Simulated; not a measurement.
# Sc4Sb4, r2SCAN: a self-consistent calculation at fixed positions

Program: an electronic-structure code (development build), plane waves with its own PAW datasets. The cell is disordered. It was generated, and needn't be a real material.

## Input

Lengths are in Å, energies in eV and positions fractional. Keys for the starting density, mixing and convergence are left out.

```yaml
crystal:
  lattice:
    - [6.803879, -0.775029, -0.443375]
    - [-0.092815, 6.16116, -0.386205]
    - [-0.131098, -0.141948, 5.427995]
  atoms:
    - { symbol: Sc, position: [0.490209, 0.850292, 0.309961] }
    - { symbol: Sc, position: [0.980883, 0.042684, 0.43259] }
    - { symbol: Sc, position: [0.536353, 0.406783, 0.951891] }
    - { symbol: Sc, position: [0.013793, 0.467591, 0.109604] }
    - { symbol: Sb, position: [0.73248, 0.985613, 0.87509] }
    - { symbol: Sb, position: [0.218284, 0.627904, 0.663396] }
    - { symbol: Sb, position: [0.192512, 0.035867, 0.954749] }
    - { symbol: Sb, position: [0.794805, 0.592164, 0.562901] }
kpoints:
  mp_grid: { grid: [3, 3, 4], shift: [0.5, 0.0, 0.5] }
magnetization:
  spin_polarized: false
scf:
  occupations: { method: fermi_dirac }
  lower_state_search: "off"
hamiltonian:
  pseudopotentials: { kind: paw }
  xc: r2scan
basis:
  ecutwfc: 500
```

## Result

- Free energy: -34561.4277 eV per cell, -4320.1785 eV per atom (its zero depends on the PAW datasets)
- Energy extrapolated to zero smearing: -34561.2934 eV per cell
- Valence electrons: 104
- k-points at the start of the run: 18
- Spin: not polarised

Electrons near each atom are the smooth valence density's integral over a sphere (radii in Å: Sc 1.40, Sb 1.40). The spheres may overlap, only waves up to 11 Å⁻¹ are summed, and the values aren't ionic charges.

| Atom | Electrons |
|---|---|
| Sc 1 | 9.34 |
| Sc 2 | 9.35 |
| Sc 3 | 9.33 |
| Sc 4 | 9.34 |
| Sb 5 | 13.13 |
| Sb 6 | 13.16 |
| Sb 7 | 13.20 |
| Sb 8 | 13.18 |

Long-wave Fourier components of the smooth valence density, as the integral over the cell of the density times exp(-iG·r), in electrons:

| h k l | d, Å | Re | Im |
|---|---|---|---|
| 1 0 0 | 6.777 | 9.68 | 2.42 |
| 0 1 0 | 6.096 | 3.23 | 12.7 |
| 0 0 1 | 5.384 | 6.85 | 12.7 |
| 1 -1 0 | 4.863 | -0.02 | 3.16 |
| 1 0 -1 | 4.432 | -6.08 | -6.21 |
| 1 1 0 | 4.261 | 0.35 | -4.32 |
| 0 1 -1 | 4.252 | 14.1 | -13.7 |
| 1 0 1 | 4.029 | -7.22 | -5.73 |
| 0 1 1 | 3.849 | 5.99 | -20.1 |
| 1 -1 1 | 3.627 | 5.43 | -0.12 |
| 1 -1 -1 | 3.592 | -1.54 | -5.18 |
| 1 1 -1 | 3.578 | 16.0 | -4.08 |
| 2 0 0 | 3.389 | -7.92 | -8.90 |
| 1 1 1 | 3.147 | -14.9 | 11.0 |

This state isn't known to be the ground state.
